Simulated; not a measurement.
# TeClBi3Se3, HSE06: a self-consistent calculation at fixed positions

Program: an electronic-structure code (development build), plane waves with its own PAW datasets. The cell is a known structure type with other elements put in, at an estimated volume. It was generated, and needn't be a real material.

## Input

Lengths are in Å, energies in eV and positions fractional. Keys for the starting density, mixing and convergence are left out.

```yaml
crystal:
  lattice:
    - [4.140986, 2.390799, 3.901356]
    - [-4.140986, 2.390799, 3.901356]
    - [0.0, -4.781598, 3.901356]
  atoms:
    - { symbol: Te, position: [0.25, 0.25, 0.25] }
    - { symbol: Cl, position: [0.5691, 0.5691, 0.5691] }
    - { symbol: Bi, position: [0.7684, 0.1991, 0.7684] }
    - { symbol: Bi, position: [0.7684, 0.7684, 0.1991] }
    - { symbol: Bi, position: [0.1991, 0.7684, 0.7684] }
    - { symbol: Se, position: [0.9734, 0.4641, 0.9734] }
    - { symbol: Se, position: [0.9734, 0.9734, 0.4641] }
    - { symbol: Se, position: [0.4641, 0.9734, 0.9734] }
kpoints:
  mp_grid: { grid: [2, 2, 2], shift: [0, 0, 0] }
magnetization:
  spin_polarized: false
scf:
  occupations: { method: gaussian, width: 0.023 }
hamiltonian:
  pseudopotentials: { kind: paw }
  xc: hse06
basis:
  ecutwfc: 420
```

## Result

The hybrid ran on the mesh above. Its free energy and density were then corrected to a 3×3×3 mesh, by adding the change that a PBE run showed between the two meshes.

- Free energy: -61672.1807 eV per cell, -7709.0226 eV per atom (its zero depends on the PAW datasets)
- Valence electrons: 116
- k-points at the start of the run: 4
- Spin: not polarised

Electrons near each atom are the smooth valence density's integral over a sphere (radii in Å: Te 1.40, Cl 1.28, Bi 1.40, Se 1.40). The spheres may overlap, only waves up to 11 Å⁻¹ are summed, and the values aren't ionic charges.

| Atom | Electrons |
|---|---|
| Te 1 | 14.08 |
| Cl 2 | 6.29 |
| Bi 3 | 12.86 |
| Bi 4 | 12.86 |
| Bi 5 | 12.86 |
| Se 6 | 15.23 |
| Se 7 | 15.23 |
| Se 8 | 15.23 |

Long-wave Fourier components of the smooth valence density, as its integral over the cell times exp(-iG·r), in electrons:

| h k l | d, Å | Re | Im |
|---|---|---|---|
| 0 0 1 | 6.115 | 15.7 | 3.22 |
| 0 1 0 | 6.115 | 15.7 | 3.22 |
| 1 0 0 | 6.115 | 15.7 | 3.22 |
| 0 1 1 | 4.534 | -10.2 | -2.78 |
| 1 1 0 | 4.534 | -10.2 | -2.78 |
| 1 0 1 | 4.534 | -10.2 | -2.78 |
| 0 1 -1 | 4.141 | -4.35 | 0.00 |
| 1 0 -1 | 4.141 | -4.35 | 0.00 |
| 1 -1 0 | 4.141 | -4.35 | 0.00 |
| 1 1 1 | 3.901 | -35.7 | 25.3 |
| 1 1 -1 | 3.429 | -37.4 | -39.7 |
| 1 -1 1 | 3.429 | -37.4 | -39.7 |
| 1 -1 -1 | 3.429 | -37.4 | 39.7 |
| 0 0 2 | 3.058 | 1.57 | 8.14 |

This state isn't known to be the ground state.
